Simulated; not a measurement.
# N2Ti2I2, a composed functional: a self-consistent calculation at fixed positions

Program: an electronic-structure code (development build), plane waves with its own PAW datasets. The cell is strained, with displaced atoms. It was generated, and needn't be a real material.

## Input

Lengths are in Å, energies in eV and positions fractional. Keys for the starting density, mixing and convergence are left out.

```yaml
crystal:
  lattice:
    - [4.058526, -0.040236, -0.059033]
    - [-0.035887, 3.608904, -0.038347]
    - [-0.134139, -0.097695, 9.336356]
  atoms:
    - { symbol: "N", position: [0.994517, 0.0022, 0.969436] }
    - { symbol: "N", position: [0.532895, 0.535633, 0.045926] }
    - { symbol: Ti, position: [0.014872, 0.507604, 0.087935] }
    - { symbol: Ti, position: [0.518211, 0.985281, 0.926393] }
    - { symbol: I, position: [0.98039, 0.001734, 0.321808] }
    - { symbol: I, position: [0.503203, 0.528215, 0.690848] }
kpoints:
  mp_grid: { grid: [3, 4, 1], shift: [0, 0, 0] }
magnetization:
  spin_polarized: false
scf:
  occupations: { method: fermi_dirac, width: 0.1243 }
hamiltonian:
  pseudopotentials: { kind: paw }
  xc:
    exchange: hjs_pbesol
    correlation: pbesol
    exx: { coeff: 0.179, omega: 0.216 }
basis:
  ecutwfc: 420
```

## Result

The hybrid ran on the mesh above. Its free energy and density were then corrected to a 5×5×2 mesh, by adding the change that a PBEsol run showed between the two meshes.

- Free energy: -20626.2244 eV per cell, -3437.7041 eV per atom (its zero depends on the PAW datasets)
- Valence electrons: 68
- k-points at the start of the run: 7
- Spin: not polarised

Electrons near each atom are the smooth valence density's integral over a sphere (radii in Å: N 1.02, Ti 1.40, I 1.40). The spheres may overlap, only waves up to 11 Å⁻¹ are summed, and the values aren't ionic charges.

| Atom | Electrons |
|---|---|
| N 1 | 4.89 |
| N 2 | 4.89 |
| Ti 3 | 11.11 |
| Ti 4 | 11.19 |
| I 5 | 15.12 |
| I 6 | 15.13 |

Long-wave Fourier components of the smooth valence density, as its integral over the cell times exp(-iG·r), in electrons:

| h k l | d, Å | Re | Im |
|---|---|---|---|
| 0 0 1 | 9.332 | 16.1 | -0.82 |
| 0 0 2 | 4.666 | -0.83 | -0.17 |
| 1 0 0 | 4.057 | 0.01 | 3.00 |
| 1 0 -1 | 3.761 | -1.49 | 28.3 |
| 1 0 1 | 3.681 | -0.51 | -27.1 |
| 0 1 0 | 3.608 | 0.27 | 3.93 |
| 0 1 -1 | 3.390 | 1.46 | 12.1 |
| 0 1 1 | 3.341 | -2.19 | -9.82 |
| 0 0 3 | 3.111 | 25.6 | -3.21 |
| 1 0 -2 | 3.107 | 2.28 | -5.96 |
| 1 0 2 | 3.018 | -1.21 | 5.75 |
| 0 1 -2 | 2.884 | 0.98 | -28.9 |
| 0 1 2 | 2.825 | 3.82 | 28.2 |
| 1 -1 0 | 2.724 | 11.7 | 4.58 |

This state isn't known to be the ground state.
